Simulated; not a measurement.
# Nb2Te8, PBE: a self-consistent calculation at fixed positions

Program: an electronic-structure code (development build), plane waves with its own PAW datasets. The cell matches entry 1539312 of the Crystallography Open Database, at 0.978 times its volume per atom.

## Input

Lengths are in Å, energies in eV and positions fractional. Keys for the starting density, mixing and convergence are left out.

```yaml
crystal:
  lattice:
    - [6.451144, 0.0, 0.0]
    - [0.0, 6.451144, 0.0]
    - [0.0, 0.0, 6.786655]
  atoms:
    - { symbol: Nb, position: [0.0, 0.0, 0.25] }
    - { symbol: Nb, position: [0.0, 0.0, 0.75] }
    - { symbol: Te, position: [0.1425, 0.3316, 0.0] }
    - { symbol: Te, position: [0.6684, 0.1425, 0.0] }
    - { symbol: Te, position: [0.8575, 0.6684, 0.0] }
    - { symbol: Te, position: [0.3316, 0.8575, 0.0] }
    - { symbol: Te, position: [0.8575, 0.3316, 0.5] }
    - { symbol: Te, position: [0.3316, 0.1425, 0.5] }
    - { symbol: Te, position: [0.1425, 0.6684, 0.5] }
    - { symbol: Te, position: [0.6684, 0.8575, 0.5] }
kpoints:
  mp_grid: { grid: [3, 3, 3], shift: [0.0, 0.0, 0.0] }
magnetization:
  spin_polarized: false
scf:
  occupations: { method: fermi_dirac }
  lower_state_search: "off"
hamiltonian:
  pseudopotentials: { kind: paw }
  xc: pbe
basis:
  ecutwfc: 420
```

## Result

- Free energy: -64947.2344 eV per cell, -6494.7234 eV per atom (its zero depends on the PAW datasets)
- Energy extrapolated to zero smearing: -64947.1865 eV per cell
- Valence electrons: 154
- k-points at the start of the run: 6
- Spin: not polarised

Electrons near each atom are the smooth valence density's integral over a sphere (radii in Å: Nb 1.40, Te 1.40). The spheres may overlap, only waves up to 11 Å⁻¹ are summed, and the values aren't ionic charges.

| Atom | Electrons |
|---|---|
| Nb 1 | 11.34 |
| Nb 2 | 11.34 |
| Te 3 | 14.12 |
| Te 4 | 14.12 |
| Te 5 | 14.12 |
| Te 6 | 14.12 |
| Te 7 | 14.12 |
| Te 8 | 14.12 |
| Te 9 | 14.12 |
| Te 10 | 14.12 |

Long-wave Fourier components of the smooth valence density, as its integral over the cell times exp(-iG·r), in electrons:

| h k l | d, Å | Re | Im |
|---|---|---|---|
| 0 1 0 | 6.451 | 29.6 | 0.00 |
| 1 0 0 | 6.451 | 29.6 | 0.00 |
| 1 1 0 | 4.562 | -11.1 | 0.00 |
| 1 -1 0 | 4.562 | -11.1 | 0.00 |
| 0 0 2 | 3.393 | 67.1 | 0.00 |
| 0 2 0 | 3.226 | -14.8 | 0.00 |
| 2 0 0 | 3.226 | -14.8 | 0.00 |
| 0 1 2 | 3.003 | -8.56 | 0.00 |
| 0 1 -2 | 3.003 | -8.56 | 0.00 |
| 1 0 2 | 3.003 | -8.56 | 0.00 |
| 1 0 -2 | 3.003 | -8.56 | 0.00 |
| 1 2 0 | 2.885 | 4.89 | 0.00 |
| 1 -2 0 | 2.885 | 4.89 | 0.00 |
| 2 1 0 | 2.885 | 4.89 | 0.00 |

This state isn't known to be the ground state.
